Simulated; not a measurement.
# Bi3Sn3Mg3, r2SCAN: a self-consistent calculation at fixed positions

Program: an electronic-structure code (development build), plane waves with its own PAW datasets. The cell is a known structure type with other elements put in, at an estimated volume. It was generated, and needn't be a real material.

## Input

Lengths are in Å, energies in eV and positions fractional. Keys for the starting density, mixing and convergence are left out.

```yaml
crystal:
  lattice:
    - [3.955873, 6.851768, 0.0]
    - [-3.955873, 6.851768, 0.0]
    - [0.0, 0.0, 4.79317]
  atoms:
    - { symbol: Bi, position: [0.4232, 0.5768, 0.0] }
    - { symbol: Bi, position: [0.5768, 0.0, 0.0] }
    - { symbol: Bi, position: [0.0, 0.4232, 0.0] }
    - { symbol: Sn, position: [0.0, 0.0, 0.0] }
    - { symbol: Sn, position: [0.3333, 0.3334, 0.5] }
    - { symbol: Sn, position: [0.6667, 0.6666, 0.5] }
    - { symbol: Mg, position: [0.7567, 0.2433, 0.5] }
    - { symbol: Mg, position: [0.2433, 0.0, 0.5] }
    - { symbol: Mg, position: [0.0, 0.7567, 0.5] }
kpoints:
  mp_grid: { grid: [3, 3, 4], shift: [0.0, 0.0, 0.0] }
magnetization:
  spin_polarized: false
scf:
  occupations: { method: gaussian, width: 0.0228 }
  lower_state_search: "off"
hamiltonian:
  pseudopotentials: { kind: paw }
  xc: r2scan
basis:
  ecutwfc: 500
```

## Result

- Free energy: -61127.4343 eV per cell, -6791.9371 eV per atom (its zero depends on the PAW datasets)
- Energy extrapolated to zero smearing: -61127.4343 eV per cell
- Valence electrons: 117
- k-points at the start of the run: 12
- Spin: not polarised

Electrons near each atom are the smooth valence density's integral over a sphere (radii in Å: Bi 1.40, Sn 1.40, Mg 1.40). The spheres may overlap, only waves up to 11 Å⁻¹ are summed, and the values aren't ionic charges.

| Atom | Electrons |
|---|---|
| Bi 1 | 12.72 |
| Bi 2 | 12.72 |
| Bi 3 | 12.72 |
| Sn 4 | 12.25 |
| Sn 5 | 12.18 |
| Sn 6 | 12.18 |
| Mg 7 | 8.74 |
| Mg 8 | 8.74 |
| Mg 9 | 8.74 |

Long-wave Fourier components of the smooth valence density, as its integral over the cell times exp(-iG·r), in electrons:

| h k l | d, Å | Re | Im |
|---|---|---|---|
| 0 1 0 | 6.852 | -0.21 | 0.00 |
| 1 0 0 | 6.852 | -0.20 | 0.00 |
| 1 1 0 | 6.852 | -0.20 | 0.00 |
| 0 0 1 | 4.793 | -2.12 | 0.00 |
| 1 -1 0 | 3.956 | 10.7 | 2.64 |
| 1 2 0 | 3.956 | 10.7 | 2.64 |
| 2 1 0 | 3.956 | 10.7 | -2.64 |
| 0 1 1 | 3.928 | 3.72 | 0.00 |
| 0 1 -1 | 3.928 | 3.72 | 0.00 |
| 1 0 1 | 3.928 | 3.70 | 0.00 |
| 1 0 -1 | 3.928 | 3.70 | 0.00 |
| 1 1 1 | 3.928 | 3.70 | 0.00 |
| 1 1 -1 | 3.928 | 3.70 | 0.00 |
| 0 2 0 | 3.426 | 11.9 | 0.00 |

This state isn't known to be the ground state.
